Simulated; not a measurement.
# Ga2BaH, BLYP: a self-consistent calculation at fixed positions

Program: an electronic-structure code (development build), plane waves with its own PAW datasets. The cell is a known structure type with other elements put in, then strained and with its atoms displaced. It was generated, and needn't be a real material.

## Input

Lengths are in Å, energies in eV and positions fractional. Keys for the starting density, mixing and convergence are left out.

```yaml
crystal:
  lattice:
    - [2.203437, 3.849457, 0.002069]
    - [-2.177879, 3.834701, -0.018782]
    - [0.025106, -0.011618, 5.338936]
  atoms:
    - { symbol: Ga, position: [0.666153, 0.696642, 0.563886] }
    - { symbol: Ba, position: [0.985723, 0.999132, 0.993356] }
    - { symbol: Ga, position: [0.307137, 0.334253, 0.454508] }
    - { symbol: H, position: [0.67284, 0.699343, 0.872831] }
kpoints:
  mp_grid: { grid: [5, 5, 4], shift: [0.0, 0.5, 0.5] }
magnetization:
  spin_polarized: false
scf:
  occupations: { method: fermi_dirac }
  lower_state_search: "off"
hamiltonian:
  pseudopotentials: { kind: paw }
  xc: blyp
basis:
  ecutwfc: 420
```

## Result

- Free energy: -13571.2037 eV per cell, -3392.8009 eV per atom (its zero depends on the PAW datasets)
- Energy extrapolated to zero smearing: -13571.1506 eV per cell
- Valence electrons: 37
- k-points at the start of the run: 50
- Spin: not polarised

Electrons near each atom are the smooth valence density's integral over a sphere (radii in Å: Ga 1.40, Ba 1.40, H 0.66). The spheres may overlap, only waves up to 11 Å⁻¹ are summed, and the values aren't ionic charges.

| Atom | Electrons |
|---|---|
| Ga 1 | 12.21 |
| Ba 2 | 7.38 |
| Ga 3 | 12.05 |
| H 4 | 0.71 |

Long-wave Fourier components of the smooth valence density, as its integral over the cell times exp(-iG·r), in electrons:

| h k l | d, Å | Re | Im |
|---|---|---|---|
| 0 0 1 | 5.339 | -14.1 | 2.14 |
| 1 1 0 | 3.842 | -8.83 | 0.07 |
| 1 0 0 | 3.817 | -4.25 | 0.41 |
| 0 1 0 | 3.795 | -3.90 | 1.61 |
| 1 1 -1 | 3.125 | 9.28 | 0.46 |
| 1 0 1 | 3.114 | 4.71 | 0.77 |
| 1 1 1 | 3.112 | 19.6 | -1.39 |
| 0 1 -1 | 3.108 | 17.0 | 0.00 |
| 1 0 -1 | 3.096 | 16.8 | 2.72 |
| 0 1 1 | 3.078 | 4.50 | 0.29 |
| 0 0 2 | 2.669 | 15.7 | -0.58 |
| 2 1 0 | 2.218 | 16.5 | 1.15 |
| 1 2 0 | 2.205 | 16.3 | -1.67 |
| 1 1 -2 | 2.197 | 0.97 | 0.35 |

This state isn't known to be the ground state.
